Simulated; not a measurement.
# Ce2Os4, a composed functional: a self-consistent calculation at fixed positions

Program: an electronic-structure code (development build), plane waves with its own PAW datasets. The cell matches entry 1524182 of the Crystallography Open Database, at 1.004 times its volume per atom.

## Input

Lengths are in Å, energies in eV and positions fractional. Keys for the starting density, mixing and convergence are left out.

```yaml
crystal:
  lattice:
    - [0.0, 3.792681, 3.792681]
    - [3.792681, 0.0, 3.792681]
    - [3.792681, 3.792681, 0.0]
  atoms:
    - { symbol: Ce, position: [0.0, 0.0, 0.0], spin: 1.0 }
    - { symbol: Ce, position: [0.25, 0.25, 0.25], spin: 1.0 }
    - { symbol: Os, position: [0.625, 0.625, 0.625], spin: 2.0 }
    - { symbol: Os, position: [0.125, 0.625, 0.625], spin: 2.0 }
    - { symbol: Os, position: [0.625, 0.625, 0.125], spin: 2.0 }
    - { symbol: Os, position: [0.625, 0.125, 0.625], spin: 2.0 }
kpoints:
  mp_grid: { grid: [4, 4, 4], shift: [0, 0, 0] }
magnetization:
  spin_polarized: true
scf:
  occupations: { method: fermi_dirac, width: 0.0696 }
hamiltonian:
  pseudopotentials: { kind: paw }
  xc: { preset: r2scan0, exx: 0.286 }
basis:
  ecutwfc: 500
```

## Result

- Free energy: -58749.5721 eV per cell, -9791.5954 eV per atom (its zero depends on the PAW datasets)
- Energy extrapolated to zero smearing: -58749.5706 eV per cell
- Valence electrons: 88
- k-points at the start of the run: 8
- Spin: collinear
- Total spin moment of the cell: about 1.5 μB

Electrons near each atom are the smooth valence density's integral over a sphere (radii in Å: Ce 1.40, Os 1.40). The spheres may overlap, only waves up to 11 Å⁻¹ are summed, and the values aren't ionic charges. The spin moments are the program's own, from other spheres that don't overlap.

| Atom | Electrons | Spin moment, μB |
|---|---|---|
| Ce 1 | 9.48 | -1.11 |
| Ce 2 | 9.48 | -1.11 |
| Os 3 | 15.05 | 1.01 |
| Os 4 | 15.05 | 1.01 |
| Os 5 | 15.05 | 1.01 |
| Os 6 | 15.05 | 1.00 |

Long-wave Fourier components of the smooth valence density, as its integral over the cell times exp(-iG·r), in electrons:

| h k l | d, Å | Re | Im |
|---|---|---|---|
| 0 0 1 | 4.379 | -9.76 | 9.76 |
| 0 1 0 | 4.379 | -9.76 | 9.76 |
| 1 0 0 | 4.379 | -9.76 | 9.76 |
| 1 1 1 | 4.379 | -9.76 | -9.76 |
| 1 2 1 | 2.682 | 7.19 | 0.00 |
| 2 1 1 | 2.682 | 7.20 | 0.00 |
| 0 1 -1 | 2.682 | 7.19 | 0.00 |
| 1 0 -1 | 2.682 | 7.20 | 0.00 |
| 1 1 2 | 2.682 | 7.20 | 0.00 |
| 1 -1 0 | 2.682 | 7.19 | 0.00 |
| 1 1 -1 | 2.287 | 11.5 | -11.5 |
| 1 2 0 | 2.287 | 11.5 | 11.5 |
| 1 2 2 | 2.287 | 11.5 | -11.5 |
| 2 1 0 | 2.287 | 11.5 | 11.5 |

This state isn't known to be the ground state. A hybrid can settle in a wrong state on a partly filled d or f shell, so these values are doubtful.
